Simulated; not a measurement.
# CuBr, r2SCAN: a self-consistent calculation at fixed positions

Program: an electronic-structure code (development build), plane waves with its own PAW datasets. The cell matches entry 9013929 of the Crystallography Open Database, at 1.009 times its volume per atom.

## Input

Lengths are in Å, energies in eV and positions fractional. Keys for the starting density, mixing and convergence are left out.

```yaml
crystal:
  lattice:
    - [0.0, 2.85659895, 2.85659895]
    - [2.85659895, 0.0, 2.85659895]
    - [2.85659895, 2.85659895, 0.0]
  atoms:
    - { symbol: Cu, position: [0.0, 0.0, 0.0] }
    - { symbol: Br, position: [0.25, 0.25, 0.25] }
kpoints:
  mp_grid: { grid: [6, 6, 6], shift: [0.0, 0.0, 0.0] }
magnetization:
  spin_polarized: false
scf:
  occupations: { method: fermi_dirac }
  lower_state_search: "off"
hamiltonian:
  pseudopotentials: { kind: paw }
  xc: r2scan
basis:
  ecutwfc: 500
```

## Result

- Free energy: -9424.7496 eV per cell, -4712.3748 eV per atom (its zero depends on the PAW datasets)
- Energy extrapolated to zero smearing: -9424.7494 eV per cell
- Valence electrons: 26
- k-points at the start of the run: 16
- Spin: not polarised

Electrons near each atom are the smooth valence density's integral over a sphere (radii in Å: Cu 1.40, Br 1.40). The spheres may overlap, only waves up to 11 Å⁻¹ are summed, and the values aren't ionic charges.

| Atom | Electrons |
|---|---|
| Cu 1 | 18.45 |
| Br 2 | 6.19 |

Long-wave Fourier components of the smooth valence density, as its integral over the cell times exp(-iG·r), in electrons:

| h k l | d, Å | Re | Im |
|---|---|---|---|
| 0 0 1 | 3.299 | 15.2 | -3.33 |
| 0 1 0 | 3.299 | 15.2 | -3.33 |
| 1 0 0 | 3.299 | 15.2 | -3.33 |
| 1 1 1 | 3.299 | 15.2 | 3.33 |
| 0 1 1 | 2.857 | 11.7 | 0.00 |
| 1 0 1 | 2.857 | 11.7 | 0.00 |
| 1 1 0 | 2.857 | 11.7 | 0.00 |
| 0 1 -1 | 2.020 | 12.4 | 0.00 |
| 1 0 -1 | 2.020 | 12.4 | 0.00 |
| 1 1 2 | 2.020 | 12.4 | 0.00 |
| 1 2 1 | 2.020 | 12.4 | 0.00 |
| 1 -1 0 | 2.020 | 12.4 | 0.00 |
| 2 1 1 | 2.020 | 12.4 | 0.00 |
| 0 1 2 | 1.723 | 10.1 | 0.19 |

This state isn't known to be the ground state.
